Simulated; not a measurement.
# Cr2Sb2Sr2N4C2, PBE: a self-consistent calculation at fixed positions

Program: an electronic-structure code (development build), plane waves with its own PAW datasets. The cell is a stack of two films. It was generated, and needn't be a real material.

## Input

Lengths are in Å, energies in eV and positions fractional. Keys for the starting density, mixing and convergence are left out.

```yaml
crystal:
  lattice:
    - [3.811651, 0.028254, -0.011398]
    - [-0.038555, -5.439665, -0.016667]
    - [-0.030269, 0.032439, 10.393293]
  atoms:
    - { symbol: Cr, position: [0.60418, 0.191699, 0.051075] }
    - { symbol: Cr, position: [0.596561, 0.667566, 0.047283] }
    - { symbol: Sb, position: [0.104138, 0.413811, 0.161759] }
    - { symbol: Sb, position: [0.60389, 0.93034, 0.255155] }
    - { symbol: Sr, position: [0.176085, 0.170948, 0.514427] }
    - { symbol: Sr, position: [0.67689, 0.441281, 0.822413] }
    - { symbol: "N", position: [0.687946, 0.880279, 0.461321] }
    - { symbol: "N", position: [0.194565, 0.136323, 0.770707] }
    - { symbol: "N", position: [0.689519, 0.461813, 0.558552] }
    - { symbol: "N", position: [0.204772, 0.73739, 0.876845] }
    - { symbol: C, position: [0.70423, 0.677221, 0.519295] }
    - { symbol: C, position: [0.196577, 0.941779, 0.824555] }
kpoints:
  mp_grid: { grid: [5, 4, 2], shift: [0.5, 0.5, 0.0] }
magnetization:
  spin_polarized: false
scf:
  occupations: { method: fermi_dirac }
  lower_state_search: "off"
hamiltonian:
  pseudopotentials: { kind: paw }
  xc: pbe
basis:
  ecutwfc: 420
```

## Result

- Free energy: -28848.9578 eV per cell, -2404.0798 eV per atom (its zero depends on the PAW datasets)
- Energy extrapolated to zero smearing: -28848.7822 eV per cell
- Valence electrons: 106
- k-points at the start of the run: 20
- Spin: not polarised

Electrons near each atom are the smooth valence density's integral over a sphere (radii in Å: Cr 1.40, Sb 1.40, Sr 1.40, N 1.02, C 1.06). The spheres may overlap, only waves up to 11 Å⁻¹ are summed, and the values aren't ionic charges.

| Atom | Electrons |
|---|---|
| Cr 1 | 13.49 |
| Cr 2 | 13.40 |
| Sb 3 | 13.32 |
| Sb 4 | 13.19 |
| Sr 5 | 8.11 |
| Sr 6 | 8.24 |
| N 7 | 5.34 |
| N 8 | 5.39 |
| N 9 | 5.30 |
| N 10 | 5.30 |
| C 11 | 5.09 |
| C 12 | 5.31 |

Long-wave Fourier components of the smooth valence density, as its integral over the cell times exp(-iG·r), in electrons:

| h k l | d, Å | Re | Im |
|---|---|---|---|
| 0 0 1 | 10.393 | 20.5 | -12.8 |
| 0 1 0 | 5.439 | -1.53 | -4.23 |
| 0 0 2 | 5.197 | 8.88 | -13.3 |
| 0 1 -1 | 4.832 | -12.2 | 4.14 |
| 0 1 1 | 4.807 | -7.70 | -5.11 |
| 1 0 0 | 3.811 | -17.7 | 12.5 |
| 0 1 -2 | 3.769 | 4.34 | -10.7 |
| 0 1 2 | 3.746 | -16.6 | 11.4 |
| 1 0 -1 | 3.585 | -18.5 | -4.97 |
| 1 0 1 | 3.571 | -2.10 | 8.85 |
| 0 0 3 | 3.464 | -20.8 | -6.59 |
| 1 -1 0 | 3.143 | 2.01 | 5.78 |
| 1 1 0 | 3.100 | -14.9 | -11.2 |
| 1 0 -2 | 3.082 | -13.9 | 8.80 |

This state isn't known to be the ground state.
